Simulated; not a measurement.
# Co3SeB2, PBEsol: a self-consistent calculation at fixed positions

Program: an electronic-structure code (development build), plane waves with its own PAW datasets. The cell is a known structure type with other elements put in, then strained and with its atoms displaced. It was generated, and needn't be a real material.

## Input

Lengths are in Å, energies in eV and positions fractional. Keys for the starting density, mixing and convergence are left out.

```yaml
crystal:
  lattice:
    - [4.96322, 0.004174, 0.007439]
    - [-2.477995, 4.303328, -0.00335]
    - [0.00436, 0.00025, 2.903547]
  atoms:
    - { symbol: Co, position: [0.496195, 0.997145, 0.507646] }
    - { symbol: Co, position: [0.499546, 0.506935, 0.511837] }
    - { symbol: Co, position: [0.981348, 0.489786, 0.417058] }
    - { symbol: Se, position: [0.000523, 0.98433, 0.99465] }
    - { symbol: B, position: [0.320204, 0.670104, 0.000433] }
    - { symbol: B, position: [0.676861, 0.344056, 0.003461] }
kpoints:
  mp_grid: { grid: [4, 4, 6], shift: [0.5, 0.0, 0.0] }
magnetization:
  spin_polarized: false
scf:
  occupations: { method: fermi_dirac }
  lower_state_search: "off"
hamiltonian:
  pseudopotentials: { kind: paw }
  xc: pbesol
basis:
  ecutwfc: 420
```

## Result

- Free energy: -21007.2100 eV per cell, -3501.2017 eV per atom (its zero depends on the PAW datasets)
- Energy extrapolated to zero smearing: -21007.1326 eV per cell
- Valence electrons: 73
- k-points at the start of the run: 48
- Spin: not polarised

Electrons near each atom are the smooth valence density's integral over a sphere (radii in Å: Co 1.39, Se 1.40, B 1.15). The spheres may overlap, only waves up to 11 Å⁻¹ are summed, and the values aren't ionic charges.

| Atom | Electrons |
|---|---|
| Co 1 | 17.36 |
| Co 2 | 17.32 |
| Co 3 | 17.62 |
| Se 4 | 14.70 |
| B 5 | 3.22 |
| B 6 | 3.34 |

Long-wave Fourier components of the smooth valence density, as its integral over the cell times exp(-iG·r), in electrons:

| h k l | d, Å | Re | Im |
|---|---|---|---|
| 0 1 0 | 4.305 | -3.78 | 1.32 |
| 1 0 0 | 4.303 | -3.51 | 1.27 |
| 1 -1 0 | 4.297 | -3.91 | -1.61 |
| 0 0 1 | 2.904 | -22.4 | -4.39 |
| 1 1 0 | 2.486 | 0.18 | -2.19 |
| 1 -2 0 | 2.483 | -0.07 | -2.68 |
| 2 -1 0 | 2.482 | 0.14 | -3.03 |
| 1 0 1 | 2.410 | 21.6 | -7.42 |
| 1 -1 1 | 2.409 | 17.4 | 5.26 |
| 0 1 1 | 2.408 | 17.2 | 6.44 |
| 0 1 -1 | 2.407 | 18.1 | -4.72 |
| 1 0 -1 | 2.404 | 20.2 | 5.69 |
| 1 -1 -1 | 2.403 | 18.0 | -7.07 |
| 0 2 0 | 2.153 | 37.9 | 2.50 |

This state isn't known to be the ground state.
